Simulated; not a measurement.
# GdInPd2, PBE: a self-consistent calculation at fixed positions

Program: an electronic-structure code (development build), plane waves with its own PAW datasets. The cell is strained, with displaced atoms. It was generated, and needn't be a real material.

## Input

Lengths are in Å, energies in eV and positions fractional. Keys for the starting density, mixing and convergence are left out.

```yaml
crystal:
  lattice:
    - [-0.001262, 3.405432, 3.401382]
    - [3.406523, -0.000832, 3.400952]
    - [3.408911, 3.40739, -0.00322]
  atoms:
    - { symbol: Gd, position: [0.542029, 0.541587, 0.479282] }
    - { symbol: In, position: [0.020604, 0.972035, 0.04805] }
    - { symbol: Pd, position: [0.265152, 0.222751, 0.239125] }
    - { symbol: Pd, position: [0.74395, 0.767336, 0.758967] }
kpoints:
  mp_grid: { grid: [5, 5, 5], shift: [0.5, 0.5, 0.0] }
magnetization:
  spin_polarized: false
scf:
  occupations: { method: fermi_dirac }
  lower_state_search: "off"
hamiltonian:
  pseudopotentials: { kind: paw }
  xc: pbe
basis:
  ecutwfc: 420
```

## Result

- Free energy: -28871.2310 eV per cell, -7217.8077 eV per atom (its zero depends on the PAW datasets)
- Energy extrapolated to zero smearing: -28870.7964 eV per cell
- Valence electrons: 67
- k-points at the start of the run: 63
- Spin: not polarised

Electrons near each atom are the smooth valence density's integral over a sphere (radii in Å: Gd 1.40, In 1.40, Pd 1.40). The spheres may overlap, only waves up to 11 Å⁻¹ are summed, and the values aren't ionic charges.

| Atom | Electrons |
|---|---|
| Gd 1 | 15.99 |
| In 2 | 11.55 |
| Pd 3 | 17.32 |
| Pd 4 | 17.30 |

Long-wave Fourier components of the smooth valence density, as its integral over the cell times exp(-iG·r), in electrons:

| h k l | d, Å | Re | Im |
|---|---|---|---|
| 0 0 1 | 3.936 | -2.13 | -4.40 |
| 1 0 0 | 3.933 | -5.04 | 2.21 |
| 0 1 0 | 3.932 | 0.63 | 5.05 |
| 1 1 1 | 3.931 | -6.63 | 2.56 |
| 0 1 1 | 3.408 | -5.20 | -3.53 |
| 1 0 1 | 3.407 | -6.44 | -4.50 |
| 1 1 0 | 3.403 | -7.09 | -5.53 |
| 1 1 2 | 2.410 | 31.8 | -5.11 |
| 1 0 -1 | 2.409 | 32.4 | -2.86 |
| 1 -1 0 | 2.409 | 32.6 | -2.94 |
| 0 1 -1 | 2.409 | 31.9 | 0.02 |
| 1 2 1 | 2.407 | 30.8 | -4.89 |
| 2 1 1 | 2.407 | 31.0 | -7.79 |
| 0 1 2 | 2.056 | -6.46 | -2.21 |

This state isn't known to be the ground state.
